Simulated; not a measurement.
# Ru3Al12, r2SCAN: a self-consistent calculation at fixed positions

Program: an electronic-structure code (development build), plane waves with its own PAW datasets. The cell is a known structure type with other elements put in, at an estimated volume. It was generated, and needn't be a real material.

## Input

Lengths are in Å, energies in eV and positions fractional. Keys for the starting density, mixing and convergence are left out.

```yaml
crystal:
  lattice:
    - [5.128777, 0.0, 0.0]
    - [2.564388, -8.65818, 0.0]
    - [0.913711, 0.0, -4.999528]
  atoms:
    - { symbol: Ru, position: [0.28855, 0.2735, 0.1911] }
    - { symbol: Ru, position: [0.56205, 0.7265, 0.1911] }
    - { symbol: Al, position: [0.2655, 0.0, 0.0048] }
    - { symbol: Ru, position: [0.7728, 0.0, 0.8505] }
    - { symbol: Al, position: [0.6177, 0.0, 0.3647] }
    - { symbol: Al, position: [0.8149, 0.2366, 0.0771] }
    - { symbol: Al, position: [0.0515, 0.7634, 0.0771] }
    - { symbol: Al, position: [0.4526, 0.2454, 0.6757] }
    - { symbol: Al, position: [0.698, 0.7546, 0.6757] }
    - { symbol: Al, position: [0.0236, 0.153, 0.5442] }
    - { symbol: Al, position: [0.1766, 0.847, 0.5442] }
    - { symbol: Al, position: [0.8379, 0.4672, 0.4379] }
    - { symbol: Al, position: [0.3051, 0.5328, 0.4379] }
    - { symbol: Al, position: [0.9929, 0.4924, 0.924] }
    - { symbol: Al, position: [0.4853, 0.5076, 0.924] }
kpoints:
  mp_grid: { grid: [4, 2, 4], shift: [0.0, 0.0, 0.5] }
magnetization:
  spin_polarized: false
scf:
  occupations: { method: fermi_dirac, width: 0.0388 }
  lower_state_search: "off"
hamiltonian:
  pseudopotentials: { kind: paw }
  xc: r2scan
basis:
  ecutwfc: 500
```

## Result

- Free energy: -24163.4590 eV per cell, -1610.8973 eV per atom (its zero depends on the PAW datasets)
- Energy extrapolated to zero smearing: -24163.4440 eV per cell
- Valence electrons: 84
- k-points at the start of the run: 16
- Spin: not polarised

Electrons near each atom are the smooth valence density's integral over a sphere (radii in Å: Ru 1.40, Al 1.40). The spheres may overlap, only waves up to 11 Å⁻¹ are summed, and the values aren't ionic charges.

| Atom | Electrons |
|---|---|
| Ru 1 | 15.43 |
| Ru 2 | 15.43 |
| Al 3 | 2.27 |
| Ru 4 | 15.57 |
| Al 5 | 2.28 |
| Al 6 | 2.36 |
| Al 7 | 2.36 |
| Al 8 | 2.30 |
| Al 9 | 2.30 |
| Al 10 | 2.46 |
| Al 11 | 2.46 |
| Al 12 | 2.32 |
| Al 13 | 2.32 |
| Al 14 | 2.42 |
| Al 15 | 2.42 |

Long-wave Fourier components of the smooth valence density, as its integral over the cell times exp(-iG·r), in electrons:

| h k l | d, Å | Re | Im |
|---|---|---|---|
| 0 1 0 | 8.658 | 9.12 | 0.00 |
| 0 0 1 | 5.000 | 16.1 | -12.7 |
| 1 0 0 | 4.844 | -12.0 | 4.84 |
| 1 1 0 | 4.844 | -12.0 | 4.84 |
| 0 1 1 | 4.330 | 5.17 | 12.6 |
| 0 1 -1 | 4.330 | 5.17 | -12.6 |
| 0 2 0 | 4.329 | -9.75 | 0.00 |
| 1 0 1 | 3.824 | -18.6 | 17.3 |
| 1 1 1 | 3.824 | -18.6 | 17.3 |
| 1 2 0 | 3.799 | 18.0 | 19.2 |
| 1 -1 0 | 3.799 | 18.0 | 19.2 |
| 0 2 1 | 3.273 | -0.89 | 26.1 |
| 0 2 -1 | 3.273 | -0.89 | -26.1 |
| 1 2 1 | 3.244 | 5.66 | -3.91 |

This state isn't known to be the ground state.
